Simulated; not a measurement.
# Li2Zn2P3, r2SCAN: a self-consistent calculation at fixed positions

Program: an electronic-structure code (development build), plane waves with its own PAW datasets. The cell is a crystal's, with a point defect. It was generated, and needn't be a real material.

## Input

Lengths are in Å, energies in eV and positions fractional. Keys for the starting density, mixing and convergence are left out.

```yaml
crystal:
  lattice:
    - [-3.194005, 6.358422, 3.181709]
    - [3.172993, -0.002508, 3.165712]
    - [3.173924, 3.17089, -0.003439]
  atoms:
    - { symbol: Li, position: [0.373615, 0.136739, 0.748866] }
    - { symbol: Li, position: [0.87851, 0.641451, 0.717797] }
    - { symbol: Zn, position: [0.131735, 0.371925, 0.247516] }
    - { symbol: Zn, position: [0.621591, 0.876251, 0.26506] }
    - { symbol: P, position: [0.007967, 0.995485, 0.991487] }
    - { symbol: P, position: [0.516838, 0.508066, 0.98612] }
    - { symbol: P, position: [0.274634, 0.820676, 0.44708] }
kpoints:
  mp_grid: { grid: [3, 5, 5], shift: [0.0, 0.0, 0.0] }
magnetization:
  spin_polarized: false
scf:
  occupations: { method: fermi_dirac }
  lower_state_search: "off"
hamiltonian:
  pseudopotentials: { kind: paw }
  xc: r2scan
basis:
  ecutwfc: 500
```

## Result

- Free energy: -9338.9683 eV per cell, -1334.1383 eV per atom (its zero depends on the PAW datasets)
- Energy extrapolated to zero smearing: -9338.9112 eV per cell
- Valence electrons: 45
- k-points at the start of the run: 38
- Spin: not polarised

Electrons near each atom are the smooth valence density's integral over a sphere (radii in Å: Li 1.40, Zn 1.40, P 1.39). The spheres may overlap, only waves up to 11 Å⁻¹ are summed, and the values aren't ionic charges.

| Atom | Electrons |
|---|---|
| Li 1 | 2.76 |
| Li 2 | 2.58 |
| Zn 3 | 11.06 |
| Zn 4 | 11.07 |
| P 5 | 4.23 |
| P 6 | 4.26 |
| P 7 | 4.28 |

Long-wave Fourier components of the smooth valence density, as its integral over the cell times exp(-iG·r), in electrons:

| h k l | d, Å | Re | Im |
|---|---|---|---|
| 1 0 0 | 7.353 | -1.09 | -4.49 |
| 1 0 1 | 3.826 | -0.36 | 2.06 |
| 0 1 1 | 3.826 | -0.97 | -3.64 |
| 0 1 0 | 3.822 | 1.42 | 2.46 |
| 2 0 0 | 3.676 | 2.21 | -14.5 |
| 0 0 1 | 3.665 | 1.52 | -15.0 |
| 1 -1 0 | 3.664 | 3.29 | 13.4 |
| 1 1 1 | 3.660 | 3.49 | 15.0 |
| 1 -1 -1 | 3.179 | -15.0 | -0.97 |
| 2 0 1 | 3.176 | -15.1 | 0.40 |
| 1 1 0 | 3.171 | -15.4 | -1.08 |
| 2 -1 0 | 2.917 | 0.63 | 0.69 |
| 1 0 -1 | 2.917 | 1.49 | 0.34 |
| 2 1 1 | 2.911 | 0.74 | 1.93 |

This state isn't known to be the ground state.
